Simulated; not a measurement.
# Fe2O2Cl2, r2SCAN +U: a self-consistent calculation at fixed positions

Program: an electronic-structure code (development build), plane waves with its own PAW datasets. The cell is strained, with displaced atoms. It was generated, and needn't be a real material.

## Input

Lengths are in Å, energies in eV and positions fractional. Keys for the starting density, mixing and convergence are left out.

```yaml
crystal:
  lattice:
    - [3.705632, -0.023287, 0.047913]
    - [-0.049369, 7.993157, 0.070716]
    - [0.042163, 0.029354, 3.276104]
  atoms:
    - { symbol: Fe, position: [0.010981, 0.048491, 0.50004] }
    - { symbol: Fe, position: [0.547215, 0.890433, 0.01232] }
    - { symbol: O, position: [0.997317, 0.90462, 0.965961] }
    - { symbol: O, position: [0.516228, 0.061265, 0.520735] }
    - { symbol: Cl, position: [0.027736, 0.29481, 0.006536] }
    - { symbol: Cl, position: [0.475183, 0.682835, 0.495541] }
kpoints:
  mp_grid: { grid: [5, 3, 6], shift: [0.5, 0.5, 0.0] }
magnetization:
  spin_polarized: true
scf:
  occupations: { method: cold, width: 0.0439 }
hamiltonian:
  pseudopotentials: { kind: paw }
  xc: r2scan
  hubbard:
    projectors: all-electron-ortho-atomic
    sites:
      - { species: Fe, l: d, u_eff: 6.27 }
      - { species: O, l: p, u_eff: 6.18 }
basis:
  ecutwfc: 500
```

## Result

- Free energy: -12268.7124 eV per cell, -2044.7854 eV per atom (its zero depends on the PAW datasets)
- Energy extrapolated to zero smearing: -12268.7124 eV per cell
- Valence electrons: 58
- k-points at the start of the run: 46
- Spin: collinear
- Total spin moment of the cell: about 10.0 μB

Electrons near each atom are the smooth valence density's integral over a sphere (radii in Å: Fe 1.40, O 0.95, Cl 1.28). The spheres may overlap, only waves up to 11 Å⁻¹ are summed, and the values aren't ionic charges. The spin moments are the program's own, from other spheres that don't overlap.

| Atom | Electrons | Spin moment, μB |
|---|---|---|
| Fe 1 | 16.03 | 3.93 |
| Fe 2 | 16.24 | 3.71 |
| O 3 | 6.07 | 0.27 |
| O 4 | 5.93 | 0.30 |
| Cl 5 | 6.18 | 0.27 |
| Cl 6 | 6.29 | 0.21 |

Long-wave Fourier components of the smooth valence density, as its integral over the cell times exp(-iG·r), in electrons:

| h k l | d, Å | Re | Im |
|---|---|---|---|
| 0 1 0 | 7.992 | 31.4 | 5.68 |
| 0 2 0 | 3.996 | 11.0 | 5.40 |
| 1 0 0 | 3.704 | 0.49 | 1.92 |
| 1 -1 0 | 3.377 | 4.92 | 16.4 |
| 1 1 0 | 3.345 | 0.15 | -10.6 |
| 0 0 1 | 3.275 | -0.10 | 0.48 |
| 0 1 1 | 3.050 | -1.93 | 8.73 |
| 0 1 -1 | 3.011 | -2.26 | 7.14 |
| 1 -2 0 | 2.734 | 7.95 | 6.34 |
| 1 2 0 | 2.700 | 1.41 | -4.11 |
| 0 3 0 | 2.664 | 7.01 | 2.19 |
| 0 2 1 | 2.556 | -7.93 | 26.2 |
| 0 2 -1 | 2.511 | -8.43 | 24.4 |
| 1 0 1 | 2.486 | -6.27 | 4.23 |

This state isn't known to be the ground state.
